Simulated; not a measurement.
# B6Ni3Er2O, a composed functional: a self-consistent calculation at fixed positions

Program: an electronic-structure code (development build), plane waves with its own PAW datasets. The cell is a crystal's, with a point defect. It was generated, and needn't be a real material.

## Input

Lengths are in Å, energies in eV and positions fractional. Keys for the starting density, mixing and convergence are left out.

```yaml
crystal:
  lattice:
    - [3.709278, 4.325893, 0.119834]
    - [3.9408, -4.532444, -0.124731]
    - [0.002202, -0.098087, -3.570031]
  atoms:
    - { symbol: B, position: [0.316219, 0.321352, 0.510033] }
    - { symbol: B, position: [0.671199, 0.677107, 0.507201] }
    - { symbol: Ni, position: [0.003405, 0.998417, 0.486745] }
    - { symbol: B, position: [0.396437, 0.079087, 0.499316] }
    - { symbol: B, position: [0.619007, 0.916529, 0.516442] }
    - { symbol: B, position: [0.076257, 0.385086, 0.494364] }
    - { symbol: B, position: [0.925495, 0.608083, 0.484711] }
    - { symbol: Ni, position: [0.220126, 0.225237, 0.003505] }
    - { symbol: Ni, position: [0.776456, 0.775062, 0.003673] }
    - { symbol: Er, position: [0.271462, 0.726869, 0.993031] }
    - { symbol: Er, position: [0.724775, 0.269656, 0.00277] }
    - { symbol: O, position: [0.42909, 0.44741, 0.306256] }
kpoints:
  mp_grid: { grid: [3, 3, 5], shift: [0.0, 0.5, 0.5] }
magnetization:
  spin_polarized: false
scf:
  occupations: { method: fermi_dirac }
  lower_state_search: "off"
hamiltonian:
  pseudopotentials: { kind: paw }
  xc: { exchange: rpw86, correlation: none }
basis:
  ecutwfc: 420
```

## Result

- Free energy: -43066.4979 eV per cell, -3588.8748 eV per atom (its zero depends on the PAW datasets)
- Energy extrapolated to zero smearing: -43065.9573 eV per cell
- Valence electrons: 122
- k-points at the start of the run: 23
- Spin: not polarised

Electrons near each atom are the smooth valence density's integral over a sphere (radii in Å: B 1.15, Ni 1.38, Er 1.40, O 0.95). The spheres may overlap, only waves up to 11 Å⁻¹ are summed, and the values aren't ionic charges.

| Atom | Electrons |
|---|---|
| B 1 | 5.88 |
| B 2 | 3.74 |
| Ni 3 | 17.99 |
| B 4 | 3.35 |
| B 5 | 3.47 |
| B 6 | 3.51 |
| B 7 | 3.36 |
| Ni 8 | 18.50 |
| Ni 9 | 18.37 |
| Er 10 | 20.16 |
| Er 11 | 20.12 |
| O 12 | 6.18 |

Long-wave Fourier components of the smooth valence density, as its integral over the cell times exp(-iG·r), in electrons:

| h k l | d, Å | Re | Im |
|---|---|---|---|
| 0 1 0 | 5.939 | 9.86 | -1.68 |
| 1 0 0 | 5.635 | 10.3 | -2.59 |
| 1 -1 0 | 4.419 | 19.1 | 0.72 |
| 1 1 0 | 3.821 | 13.4 | 3.64 |
| 0 0 1 | 3.566 | 34.4 | -5.82 |
| 0 1 1 | 3.107 | -13.2 | 3.31 |
| 1 0 -1 | 3.063 | -9.93 | -1.18 |
| 0 1 -1 | 3.009 | -8.71 | -2.52 |
| 0 2 0 | 2.970 | -36.4 | 2.43 |
| 1 0 1 | 2.966 | -11.6 | 3.05 |
| 1 -1 -1 | 2.853 | -15.7 | 6.20 |
| 2 0 0 | 2.817 | -35.2 | 1.33 |
| 1 -2 0 | 2.799 | 22.3 | 0.29 |
| 1 -1 1 | 2.704 | -15.0 | -5.36 |

This state isn't known to be the ground state.
